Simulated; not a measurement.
# Te2ErCo2, r2SCAN +U: a self-consistent calculation at fixed positions

Program: an electronic-structure code (development build), plane waves with its own PAW datasets. The cell is a known structure type with other elements put in, then strained and with its atoms displaced. It was generated, and needn't be a real material.

## Input

Lengths are in Å, energies in eV and positions fractional. Keys for the starting density, mixing and convergence are left out.

```yaml
crystal:
  lattice:
    - [-0.005126, 4.537822, 0.008916]
    - [4.535714, -0.005126, 0.039315]
    - [2.214495, 2.254828, -5.663744]
  atoms:
    - { symbol: Te, position: [0.379371, 0.380908, 0.248159] }
    - { symbol: Te, position: [0.600611, 0.640001, 0.765324] }
    - { symbol: Er, position: [0.030087, 0.967439, 0.013562], spin: 3.0 }
    - { symbol: Co, position: [0.732815, 0.245841, 0.489119], spin: 3.0 }
    - { symbol: Co, position: [0.228451, 0.755214, 0.507859], spin: 3.0 }
kpoints:
  mp_grid: { grid: [4, 4, 3], shift: [0.5, 0.0, 0.5] }
magnetization:
  spin_polarized: true
scf:
  occupations: { method: fermi_dirac, width: 0.1409 }
hamiltonian:
  pseudopotentials: { kind: paw }
  xc: r2scan
  hubbard:
    projectors: all-electron-ortho-atomic
    sites:
      - { species: Co, l: d, u_eff: 4.21 }
      - { species: Er, l: f, u_eff: 6.42 }
basis:
  ecutwfc: 500
```

## Result

- Free energy: -36349.3181 eV per cell, -7269.8636 eV per atom (its zero depends on the PAW datasets)
- Energy extrapolated to zero smearing: -36349.2944 eV per cell
- Valence electrons: 88
- k-points at the start of the run: 24
- Spin: collinear
- Total spin moment of the cell: about 5.8 μB

Electrons near each atom are the smooth valence density's integral over a sphere (radii in Å: Te 1.40, Er 1.40, Co 1.39). The spheres may overlap, only waves up to 11 Å⁻¹ are summed, and the values aren't ionic charges. The spin moments are the program's own, from other spheres that don't overlap.

| Atom | Electrons | Spin moment, μB |
|---|---|---|
| Te 1 | 14.35 | -0.03 |
| Te 2 | 14.32 | -0.02 |
| Er 3 | 19.96 | 2.02 |
| Co 4 | 16.32 | 1.87 |
| Co 5 | 16.30 | 1.90 |

Long-wave Fourier components of the smooth valence density, as its integral over the cell times exp(-iG·r), in electrons:

| h k l | d, Å | Re | Im |
|---|---|---|---|
| 0 0 1 | 5.687 | -10.5 | -2.00 |
| 0 1 0 | 4.238 | 1.49 | 4.65 |
| 1 0 0 | 4.221 | -0.90 | -4.39 |
| 1 0 1 | 4.209 | 1.73 | -4.90 |
| 0 1 1 | 4.187 | -3.40 | 4.01 |
| 1 -1 0 | 3.212 | 7.82 | -6.58 |
| 1 1 1 | 3.204 | 9.30 | -5.29 |
| 0 1 -1 | 2.934 | 27.3 | 3.85 |
| 1 0 -1 | 2.915 | 23.4 | -0.53 |
| 1 0 2 | 2.904 | 23.5 | -5.73 |
| 0 1 2 | 2.884 | 28.7 | -1.08 |
| 0 0 2 | 2.844 | 20.5 | -0.37 |
| 1 1 0 | 2.810 | 39.4 | 3.10 |
| 1 -1 1 | 2.808 | 35.5 | -3.32 |

This state isn't known to be the ground state. An open f shell has many self-consistent states, and a run often ends in a higher one.
